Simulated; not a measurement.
# Zn2V4O8, PBE +U: a self-consistent calculation at fixed positions

Program: an electronic-structure code (development build), plane waves with its own PAW datasets. The cell matches entry 9009795 of the Crystallography Open Database, at 1.040 times its volume per atom.

## Input

Lengths are in Å, energies in eV and positions fractional. Keys for the starting density, mixing and convergence are left out.

```yaml
crystal:
  lattice:
    - [0.0, 4.25139517, 4.25139517]
    - [4.25139517, 0.0, 4.25139517]
    - [4.25139517, 4.25139517, 0.0]
  atoms:
    - { symbol: Zn, position: [0.0, 0.0, 0.0] }
    - { symbol: Zn, position: [0.25, 0.25, 0.25] }
    - { symbol: V, position: [0.625, 0.625, 0.625] }
    - { symbol: V, position: [0.125, 0.625, 0.625] }
    - { symbol: V, position: [0.625, 0.625, 0.125] }
    - { symbol: V, position: [0.625, 0.125, 0.625] }
    - { symbol: O, position: [0.389, 0.389, 0.389] }
    - { symbol: O, position: [0.417, 0.861, 0.861] }
    - { symbol: O, position: [0.389, 0.389, 0.833] }
    - { symbol: O, position: [0.861, 0.417, 0.861] }
    - { symbol: O, position: [0.833, 0.389, 0.389] }
    - { symbol: O, position: [0.861, 0.861, 0.861] }
    - { symbol: O, position: [0.389, 0.833, 0.389] }
    - { symbol: O, position: [0.861, 0.861, 0.417] }
kpoints:
  mp_grid: { grid: [4, 4, 4], shift: [0.0, 0.0, 0.0] }
magnetization:
  spin_polarized: true
scf:
  occupations: { method: fermi_dirac }
hamiltonian:
  pseudopotentials: { kind: paw }
  xc: pbe
  hubbard: { projectors: atomic, sites: [{ species: V, l: d, u_eff: 2.93 }] }
basis:
  ecutwfc: 420
```

## Result

- Free energy: -22825.6880 eV per cell, -1630.4063 eV per atom (its zero depends on the PAW datasets)
- Energy extrapolated to zero smearing: -22825.6875 eV per cell
- Valence electrons: 124
- k-points at the start of the run: 36 (the crystal's symmetry wasn't imposed)
- Spin: collinear
- Total spin moment of the cell: about 0.0 μB

Electrons near each atom are the smooth valence density's integral over a sphere (radii in Å: Zn 1.40, V 1.40, O 0.95). The spheres may overlap, only waves up to 11 Å⁻¹ are summed, and the values aren't ionic charges. The spin moments are the program's own, from other spheres that don't overlap.

| Atom | Electrons | Spin moment, μB |
|---|---|---|
| Zn 1 | 11.45 | 0.00 |
| Zn 2 | 11.45 | 0.00 |
| V 3 | 12.83 | 1.51 |
| V 4 | 12.84 | -1.51 |
| V 5 | 12.84 | 1.51 |
| V 6 | 12.83 | -1.51 |
| O 7 | 5.76 | 0.02 |
| O 8 | 5.76 | 0.01 |
| O 9 | 5.76 | -0.01 |
| O 10 | 5.76 | -0.02 |
| O 11 | 5.76 | 0.01 |
| O 12 | 5.76 | 0.02 |
| O 13 | 5.76 | -0.02 |
| O 14 | 5.76 | -0.01 |

Long-wave Fourier components of the smooth valence density, as its integral over the cell times exp(-iG·r), in electrons:

| h k l | d, Å | Re | Im |
|---|---|---|---|
| 0 0 1 | 4.909 | -8.88 | 8.88 |
| 0 1 0 | 4.909 | -8.88 | 8.88 |
| 1 0 0 | 4.909 | -8.88 | 8.88 |
| 1 1 1 | 4.909 | -8.88 | -8.88 |
| 0 1 -1 | 3.006 | 17.9 | 0.00 |
| 1 0 -1 | 3.006 | 18.0 | 0.00 |
| 1 1 2 | 3.006 | 17.9 | 0.00 |
| 1 2 1 | 3.006 | 18.0 | 0.00 |
| 1 -1 0 | 3.006 | 17.9 | 0.00 |
| 2 1 1 | 3.006 | 17.9 | 0.00 |
| 0 1 2 | 2.564 | 17.0 | 17.0 |
| 0 2 1 | 2.564 | 17.0 | 17.0 |
| 1 0 2 | 2.564 | 17.0 | 17.0 |
| 1 1 -1 | 2.564 | 17.0 | -17.0 |

This state isn't known to be the ground state.
